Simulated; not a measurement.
# In2Bi4S8Cl2, PBEsol: a self-consistent calculation at fixed positions

Program: an electronic-structure code (development build), plane waves with its own PAW datasets. The cell is a slab in vacuum. It was generated, and needn't be a real material.

## Input

Lengths are in Å, energies in eV and positions fractional. Keys for the starting density, mixing and convergence are left out.

```yaml
crystal:
  lattice:
    - [3.945515, 0.0, 0.0]
    - [1.95614, -11.133566, 0.0]
    - [0.0, 0.0, 26.30892031]
  atoms:
    - { symbol: In, position: [0.703635, 0.239335, 0.51470481] }
    - { symbol: In, position: [0.138897, 0.449422, 0.42263202] }
    - { symbol: Bi, position: [0.979203, 0.634409, 0.57098745] }
    - { symbol: Bi, position: [0.802062, 0.037745, 0.37135656] }
    - { symbol: Bi, position: [0.262337, 0.952074, 0.57735966] }
    - { symbol: Bi, position: [0.412111, 0.727032, 0.36077914] }
    - { symbol: S, position: [0.241619, 0.224265, 0.44382016] }
    - { symbol: S, position: [0.56389, 0.481817, 0.49566379] }
    - { symbol: S, position: [0.346994, 0.778024, 0.51793639] }
    - { symbol: S, position: [0.386891, 0.95912, 0.41011181] }
    - { symbol: S, position: [0.942213, 0.807325, 0.65448263] }
    - { symbol: S, position: [0.566711, 0.52527, 0.63863219] }
    - { symbol: S, position: [0.89319, 0.022884, 0.51551254] }
    - { symbol: S, position: [0.933014, 0.670096, 0.42976199] }
    - { symbol: Cl, position: [0.215913, 0.292664, 0.57727382] }
    - { symbol: Cl, position: [0.605953, 0.406828, 0.34551738] }
kpoints:
  mp_grid: { grid: [5, 2, 1], shift: [0.0, 0.0, 0.0] }
magnetization:
  spin_polarized: false
scf:
  occupations: { method: fermi_dirac }
hamiltonian:
  pseudopotentials: { kind: paw }
  xc: pbesol
basis:
  ecutwfc: 420
efield:
  axis: 3
  dipole_correction: true
```

## Result

- Free energy: -69219.9754 eV per cell, -4326.2485 eV per atom (its zero depends on the PAW datasets)
- Energy extrapolated to zero smearing: -69219.8085 eV per cell
- Valence electrons: 148
- k-points at the start of the run: 6
- Spin: not polarised

Electrons near each atom are the smooth valence density's integral over a sphere (radii in Å: In 1.40, Bi 1.40, S 1.32, Cl 1.28). The spheres may overlap, only waves up to 11 Å⁻¹ are summed, and the values aren't ionic charges.

| Atom | Electrons |
|---|---|
| In 1 | 11.40 |
| In 2 | 11.34 |
| Bi 3 | 12.55 |
| Bi 4 | 12.95 |
| Bi 5 | 12.92 |
| Bi 6 | 12.63 |
| S 7 | 5.21 |
| S 8 | 5.17 |
| S 9 | 5.23 |
| S 10 | 5.43 |
| S 11 | 4.91 |
| S 12 | 4.91 |
| S 13 | 5.50 |
| S 14 | 5.14 |
| Cl 15 | 6.16 |
| Cl 16 | 6.11 |

Long-wave Fourier components of the smooth valence density, as its integral over the cell times exp(-iG·r), in electrons:

| h k l | d, Å | Re | Im |
|---|---|---|---|
| 0 0 1 | 26.309 | -121 | -13.3 |
| 0 0 2 | 13.155 | 59.0 | 14.4 |
| 0 1 0 | 11.134 | -1.50 | 10.2 |
| 0 1 1 | 10.253 | -2.50 | -5.14 |
| 0 1 -1 | 10.253 | 4.84 | -3.77 |
| 0 0 3 | 8.770 | 1.01 | -1.19 |
| 0 1 2 | 8.498 | 4.75 | -8.40 |
| 0 1 -2 | 8.498 | -6.47 | -7.93 |
| 0 1 3 | 6.889 | -4.38 | 22.0 |
| 0 1 -3 | 6.889 | 7.55 | 14.4 |
| 0 0 4 | 6.577 | -29.7 | -17.7 |
| 0 1 4 | 5.663 | 3.34 | -28.7 |
| 0 1 -4 | 5.663 | -9.02 | -9.73 |
| 0 2 0 | 5.567 | 5.66 | -0.74 |

This state isn't known to be the ground state.
